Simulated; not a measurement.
# Cs4Sn2As4, HSE06: a self-consistent calculation at fixed positions

Program: an electronic-structure code (development build), plane waves with its own PAW datasets. The cell is strained, with displaced atoms. It was generated, and needn't be a real material.

## Input

Lengths are in Å, energies in eV and positions fractional. Keys for the starting density, mixing and convergence are left out.

```yaml
crystal:
  lattice:
    - [0.028359, -0.106671, 6.915367]
    - [7.382401, -4.04089, 3.546893]
    - [7.332642, 4.000328, -3.487111]
  atoms:
    - { symbol: Cs, position: [0.351769, 0.995057, 0.701775] }
    - { symbol: Cs, position: [0.663024, 0.988571, 0.297802] }
    - { symbol: Cs, position: [0.158525, 0.686611, 0.007647] }
    - { symbol: Cs, position: [0.845031, 0.311855, 0.982905] }
    - { symbol: Sn, position: [0.227964, 0.496005, 0.484385] }
    - { symbol: Sn, position: [0.734849, 0.517, 0.481373] }
    - { symbol: As, position: [0.317861, 0.779141, 0.410074] }
    - { symbol: As, position: [0.657365, 0.233047, 0.567192] }
    - { symbol: As, position: [0.172638, 0.417462, 0.777944] }
    - { symbol: As, position: [0.806926, 0.589549, 0.208333] }
kpoints:
  mp_grid: { grid: [2, 2, 2], shift: [0, 0, 0] }
magnetization:
  spin_polarized: false
scf:
  occupations: { method: fermi_dirac }
hamiltonian:
  pseudopotentials: { kind: paw }
  xc: hse06
basis:
  ecutwfc: 420
```

## Result

The hybrid ran on the mesh above. Its free energy and density were then corrected to a 4×3×3 mesh, by adding the change that a PBE run showed between the two meshes.

- Free energy: -54193.2434 eV per cell, -5419.3243 eV per atom (its zero depends on the PAW datasets)
- Valence electrons: 124
- k-points at the start of the run: 8
- Spin: not polarised

Electrons near each atom are the smooth valence density's integral over a sphere (radii in Å: Cs 1.40, Sn 1.40, As 1.40). The spheres may overlap, only waves up to 11 Å⁻¹ are summed, and the values aren't ionic charges.

| Atom | Electrons |
|---|---|
| Cs 1 | 6.69 |
| Cs 2 | 6.70 |
| Cs 3 | 6.69 |
| Cs 4 | 6.69 |
| Sn 5 | 12.26 |
| Sn 6 | 12.26 |
| As 7 | 14.01 |
| As 8 | 14.01 |
| As 9 | 13.98 |
| As 10 | 14.09 |

Long-wave Fourier components of the smooth valence density, as its integral over the cell times exp(-iG·r), in electrons:

| h k l | d, Å | Re | Im |
|---|---|---|---|
| 0 1 1 | 7.357 | 35.0 | 1.76 |
| 0 1 0 | 6.997 | -35.9 | 2.07 |
| 0 0 1 | 6.967 | -33.2 | -3.72 |
| 1 1 0 | 6.276 | -2.95 | -0.32 |
| 1 0 -1 | 6.237 | 0.24 | -0.27 |
| 1 1 -1 | 5.292 | -0.17 | 0.03 |
| 1 0 0 | 5.135 | -1.49 | -0.01 |
| 1 2 0 | 4.316 | 29.3 | 0.31 |
| 1 0 -2 | 4.276 | -26.0 | 0.99 |
| 1 1 1 | 4.216 | -24.7 | -3.72 |
| 1 -1 -1 | 4.206 | 23.7 | 2.79 |
| 0 2 1 | 4.181 | -24.5 | -1.18 |
| 0 1 2 | 4.162 | -24.0 | -4.39 |
| 1 2 1 | 4.016 | -3.28 | -0.25 |

This state isn't known to be the ground state.
